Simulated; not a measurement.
# Sn3Ho, PBE: a self-consistent calculation at fixed positions

Program: an electronic-structure code (development build), plane waves with its own PAW datasets. The cell is a known structure type with other elements put in, then strained and with its atoms displaced. It was generated, and needn't be a real material.

## Input

Lengths are in Å, energies in eV and positions fractional. Keys for the starting density, mixing and convergence are left out.

```yaml
crystal:
  lattice:
    - [4.61577, -0.015743, -0.015653]
    - [-0.015743, 4.613886, 0.011534]
    - [-0.015653, 0.011534, 4.611872]
  atoms:
    - { symbol: Sn, position: [0.92935, 0.525735, 0.486859] }
    - { symbol: Sn, position: [0.51934, 0.987344, 0.503406] }
    - { symbol: Sn, position: [0.50876, 0.532226, 0.03057] }
    - { symbol: Ho, position: [0.0032, 0.025507, 0.01367], spin: 4.0 }
kpoints:
  mp_grid: { grid: [4, 4, 4], shift: [0.0, 0.5, 0.5] }
magnetization:
  spin_polarized: true
scf:
  occupations: { method: fermi_dirac, width: 0.0215 }
hamiltonian:
  pseudopotentials: { kind: paw }
  xc: pbe
basis:
  ecutwfc: 420
```

## Result

- Free energy: -29393.2754 eV per cell, -7348.3189 eV per atom (its zero depends on the PAW datasets)
- Energy extrapolated to zero smearing: -29393.2718 eV per cell
- Valence electrons: 63
- k-points at the start of the run: 32
- Spin: collinear
- Total spin moment of the cell: about 3.3 μB

Electrons near each atom are the smooth valence density's integral over a sphere (radii in Å: Sn 1.40, Ho 1.40). The spheres may overlap, only waves up to 11 Å⁻¹ are summed, and the values aren't ionic charges. The spin moments are the program's own, from other spheres that don't overlap.

| Atom | Electrons | Spin moment, μB |
|---|---|---|
| Sn 1 | 12.36 | -0.01 |
| Sn 2 | 12.33 | -0.02 |
| Sn 3 | 12.32 | -0.02 |
| Ho 4 | 18.95 | 3.39 |

Long-wave Fourier components of the smooth valence density, as its integral over the cell times exp(-iG·r), in electrons:

| h k l | d, Å | Re | Im |
|---|---|---|---|
| 1 0 0 | 4.616 | 5.17 | 6.18 |
| 0 1 0 | 4.614 | 6.23 | 2.06 |
| 0 0 1 | 4.612 | 5.90 | -4.18 |
| 1 -1 0 | 3.274 | 6.99 | 0.05 |
| 1 0 -1 | 3.273 | 6.07 | -4.20 |
| 0 1 1 | 3.270 | 5.75 | -1.32 |
| 0 1 -1 | 3.254 | 5.25 | -3.93 |
| 1 1 0 | 3.252 | 5.32 | -6.81 |
| 1 0 1 | 3.251 | 6.75 | -5.00 |
| 1 -1 -1 | 2.680 | 32.6 | 7.59 |
| 1 -1 1 | 2.659 | 32.3 | 3.36 |
| 1 1 -1 | 2.659 | 34.0 | -0.33 |
| 1 1 1 | 2.656 | 32.5 | -4.27 |
| 2 0 0 | 2.308 | 27.0 | 2.28 |

This state isn't known to be the ground state. An open f shell has many self-consistent states, and a run often ends in a higher one.
